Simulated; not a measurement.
# Sn4Cu4La2, PBE: a self-consistent calculation at fixed positions

Program: an electronic-structure code (development build), plane waves with its own PAW datasets. The cell is strained, with displaced atoms. It was generated, and needn't be a real material.

## Input

Lengths are in Å, energies in eV and positions fractional. Keys for the starting density, mixing and convergence are left out.

```yaml
crystal:
  lattice:
    - [4.471448, 0.02348, 0.049022]
    - [0.02348, 4.5002, -0.088004]
    - [0.115407, -0.207176, 10.630793]
  atoms:
    - { symbol: Sn, position: [0.006533, 0.495507, 0.875508] }
    - { symbol: Sn, position: [0.514414, 0.994532, 0.120229] }
    - { symbol: Cu, position: [0.997595, 0.504364, 0.630838] }
    - { symbol: Cu, position: [0.505168, 0.998016, 0.367878] }
    - { symbol: La, position: [0.987686, 0.505627, 0.239039] }
    - { symbol: La, position: [0.504249, 0.005031, 0.762352] }
    - { symbol: Sn, position: [0.007019, 0.002564, 0.498042] }
    - { symbol: Sn, position: [0.491797, 0.499884, 0.501207] }
    - { symbol: Cu, position: [0.999537, 0.991031, 0.999825] }
    - { symbol: Cu, position: [0.516404, 0.491029, 0.999718] }
kpoints:
  mp_grid: { grid: [4, 4, 2], shift: [0.5, 0.5, 0.5] }
magnetization:
  spin_polarized: false
scf:
  occupations: { method: fermi_dirac, width: 0.015 }
  lower_state_search: "off"
hamiltonian:
  pseudopotentials: { kind: paw }
  xc: pbe
basis:
  ecutwfc: 420
```

## Result

- Free energy: -63101.9435 eV per cell, -6310.1943 eV per atom (its zero depends on the PAW datasets)
- Energy extrapolated to zero smearing: -63101.9402 eV per cell
- Valence electrons: 154
- k-points at the start of the run: 16
- Spin: not polarised

Electrons near each atom are the smooth valence density's integral over a sphere (radii in Å: Sn 1.40, Cu 1.40, La 1.40). The spheres may overlap, only waves up to 11 Å⁻¹ are summed, and the values aren't ionic charges.

| Atom | Electrons |
|---|---|
| Sn 1 | 12.47 |
| Sn 2 | 12.48 |
| Cu 3 | 18.66 |
| Cu 4 | 18.65 |
| La 5 | 8.13 |
| La 6 | 8.14 |
| Sn 7 | 12.40 |
| Sn 8 | 12.40 |
| Cu 9 | 18.65 |
| Cu 10 | 18.64 |

Long-wave Fourier components of the smooth valence density, as its integral over the cell times exp(-iG·r), in electrons:

| h k l | d, Å | Re | Im |
|---|---|---|---|
| 0 0 1 | 10.623 | 5.97 | 0.14 |
| 0 0 2 | 5.311 | 40.4 | 0.34 |
| 0 1 0 | 4.497 | 0.01 | 0.58 |
| 1 0 0 | 4.470 | 0.11 | 2.78 |
| 0 1 -1 | 4.201 | -0.35 | 26.1 |
| 1 0 1 | 4.153 | 1.22 | 28.5 |
| 1 0 -1 | 4.088 | -1.70 | -23.3 |
| 0 1 1 | 4.084 | 1.03 | -26.6 |
| 0 0 3 | 3.541 | 22.4 | -0.18 |
| 0 1 -2 | 3.501 | -0.62 | -14.5 |
| 1 0 2 | 3.458 | 0.82 | -13.4 |
| 1 0 -2 | 3.384 | -1.11 | 13.9 |
| 0 1 2 | 3.368 | 1.09 | 14.1 |
| 1 1 0 | 3.188 | -8.63 | 1.27 |

This state isn't known to be the ground state.
